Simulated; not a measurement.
# Sb2Mn2Yb, r2SCAN: a self-consistent calculation at fixed positions

Program: an electronic-structure code (development build), plane waves with its own PAW datasets. The cell is a known structure type with other elements put in, at an estimated volume. It was generated, and needn't be a real material.

## Input

Lengths are in Å, energies in eV and positions fractional. Keys for the starting density, mixing and convergence are left out.

```yaml
crystal:
  lattice:
    - [2.199413, 3.809491, 0.0]
    - [-2.199413, 3.809491, 0.0]
    - [0.0, 0.0, 7.248798]
  atoms:
    - { symbol: Sb, position: [0.3333, 0.3334, 0.26] }
    - { symbol: Sb, position: [0.6667, 0.6666, 0.74] }
    - { symbol: Mn, position: [0.3333, 0.3334, 0.62] }
    - { symbol: Mn, position: [0.6667, 0.6666, 0.38] }
    - { symbol: Yb, position: [0.0, 0.0, 0.0] }
kpoints:
  mp_grid: { grid: [5, 5, 3], shift: [0.0, 0.0, 0.5] }
magnetization:
  spin_polarized: false
scf:
  occupations: { method: fermi_dirac }
  lower_state_search: standard
hamiltonian:
  pseudopotentials: { kind: paw }
  xc: r2scan
basis:
  ecutwfc: 500
```

## Result

- Free energy: -34610.4635 eV per cell, -6922.0927 eV per atom (its zero depends on the PAW datasets)
- Energy extrapolated to zero smearing: -34610.2808 eV per cell
- Valence electrons: 84
- k-points at the start of the run: 24
- Spin: not polarised

Electrons near each atom are the smooth valence density's integral over a sphere (radii in Å: Sb 1.40, Mn 1.40, Yb 1.40). The spheres may overlap, only waves up to 11 Å⁻¹ are summed, and the values aren't ionic charges.

| Atom | Electrons |
|---|---|
| Sb 1 | 13.31 |
| Sb 2 | 13.31 |
| Mn 3 | 14.28 |
| Mn 4 | 14.28 |
| Yb 5 | 21.97 |

Long-wave Fourier components of the smooth valence density, as its integral over the cell times exp(-iG·r), in electrons:

| h k l | d, Å | Re | Im |
|---|---|---|---|
| 0 1 0 | 3.809 | -3.87 | 0.00 |
| 1 0 0 | 3.809 | -3.85 | 0.00 |
| 1 1 0 | 3.809 | -3.85 | 0.00 |
| 0 0 2 | 3.624 | -0.80 | 0.00 |
| 0 1 1 | 3.372 | 22.5 | 0.00 |
| 0 1 -1 | 3.372 | 29.8 | 0.00 |
| 1 0 1 | 3.372 | 22.5 | 0.00 |
| 1 0 -1 | 3.372 | 29.8 | 0.00 |
| 1 1 1 | 3.372 | 29.8 | 0.00 |
| 1 1 -1 | 3.372 | 22.5 | 0.00 |
| 0 1 2 | 2.626 | 7.72 | 0.00 |
| 0 1 -2 | 2.626 | 37.0 | 0.00 |
| 1 0 2 | 2.626 | 7.71 | 0.00 |
| 1 0 -2 | 2.626 | 37.0 | 0.00 |

This state isn't known to be the ground state.
